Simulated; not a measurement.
# Ba2Ge2Ag4S8, PBE: a self-consistent calculation at fixed positions

Program: an electronic-structure code (development build), plane waves with its own PAW datasets. The cell is a slab in vacuum. It was generated, and needn't be a real material.

## Input

Lengths are in Å, energies in eV and positions fractional. Keys for the starting density, mixing and convergence are left out.

```yaml
crystal:
  lattice:
    - [6.242772, 0.0, 0.0]
    - [0.290641, 9.636222, 0.0]
    - [0.0, 0.0, 13.886445]
  atoms:
    - { symbol: Ba, position: [0.981636, 0.97982, 0.010337] }
    - { symbol: Ba, position: [0.577325, 0.485465, 0.231005] }
    - { symbol: Ge, position: [0.978078, 0.477505, 0.009946] }
    - { symbol: Ge, position: [0.57619, 0.983578, 0.230341] }
    - { symbol: Ag, position: [0.110214, 0.234043, 0.209246] }
    - { symbol: Ag, position: [0.718199, 0.742777, 0.429166] }
    - { symbol: Ag, position: [0.442047, 0.22981, 0.030841] }
    - { symbol: Ag, position: [0.039458, 0.734268, 0.248573] }
    - { symbol: S, position: [0.351692, 0.468684, 0.02475] }
    - { symbol: S, position: [0.950858, 0.984195, 0.243316] }
    - { symbol: S, position: [0.849393, 0.285571, 0.083275] }
    - { symbol: S, position: [0.449444, 0.789283, 0.304512] }
    - { symbol: S, position: [0.842795, 0.680047, 0.084235] }
    - { symbol: S, position: [0.438915, 0.186395, 0.300473] }
    - { symbol: S, position: [0.474747, 0.980731, 0.068476] }
    - { symbol: S, position: [0.07562, 0.490854, 0.290701] }
kpoints:
  mp_grid: { grid: [3, 2, 1], shift: [0.5, 0.0, 0.0] }
magnetization:
  spin_polarized: false
scf:
  occupations: { method: fermi_dirac }
  lower_state_search: "off"
hamiltonian:
  pseudopotentials: { kind: paw }
  xc: pbe
basis:
  ecutwfc: 420
```

## Result

- Free energy: -58075.2870 eV per cell, -3629.7054 eV per atom (its zero depends on the PAW datasets)
- Energy extrapolated to zero smearing: -58075.2181 eV per cell
- Valence electrons: 172
- k-points at the start of the run: 4
- Spin: not polarised

Electrons near each atom are the smooth valence density's integral over a sphere (radii in Å: Ba 1.40, Ge 1.40, Ag 1.40, S 1.32). The spheres may overlap, only waves up to 11 Å⁻¹ are summed, and the values aren't ionic charges.

| Atom | Electrons |
|---|---|
| Ba 1 | 7.32 |
| Ba 2 | 7.35 |
| Ge 3 | 12.89 |
| Ge 4 | 13.02 |
| Ag 5 | 18.06 |
| Ag 6 | 17.86 |
| Ag 7 | 18.10 |
| Ag 8 | 18.05 |
| S 9 | 5.29 |
| S 10 | 5.28 |
| S 11 | 5.37 |
| S 12 | 5.29 |
| S 13 | 5.23 |
| S 14 | 5.27 |
| S 15 | 5.33 |
| S 16 | 5.21 |

Long-wave Fourier components of the smooth valence density, as its integral over the cell times exp(-iG·r), in electrons:

| h k l | d, Å | Re | Im |
|---|---|---|---|
| 0 0 1 | 13.886 | 48.1 | -104 |
| 0 1 0 | 9.636 | 1.13 | -0.57 |
| 0 1 1 | 7.917 | 1.87 | -46.7 |
| 0 1 -1 | 7.917 | -9.63 | -31.4 |
| 0 0 2 | 6.943 | -9.37 | -15.6 |
| 1 0 0 | 6.240 | 9.85 | 6.29 |
| 1 0 1 | 5.692 | 7.06 | -24.8 |
| 1 0 -1 | 5.692 | 7.67 | -6.40 |
| 0 1 2 | 5.633 | -41.5 | -13.0 |
| 0 1 -2 | 5.633 | 12.9 | -5.98 |
| 1 1 0 | 5.311 | -47.8 | 15.8 |
| 1 -1 0 | 5.167 | 10.9 | -10.8 |
| 1 1 1 | 4.961 | 4.20 | 38.2 |
| 1 1 -1 | 4.961 | -9.77 | -11.4 |

This state isn't known to be the ground state.
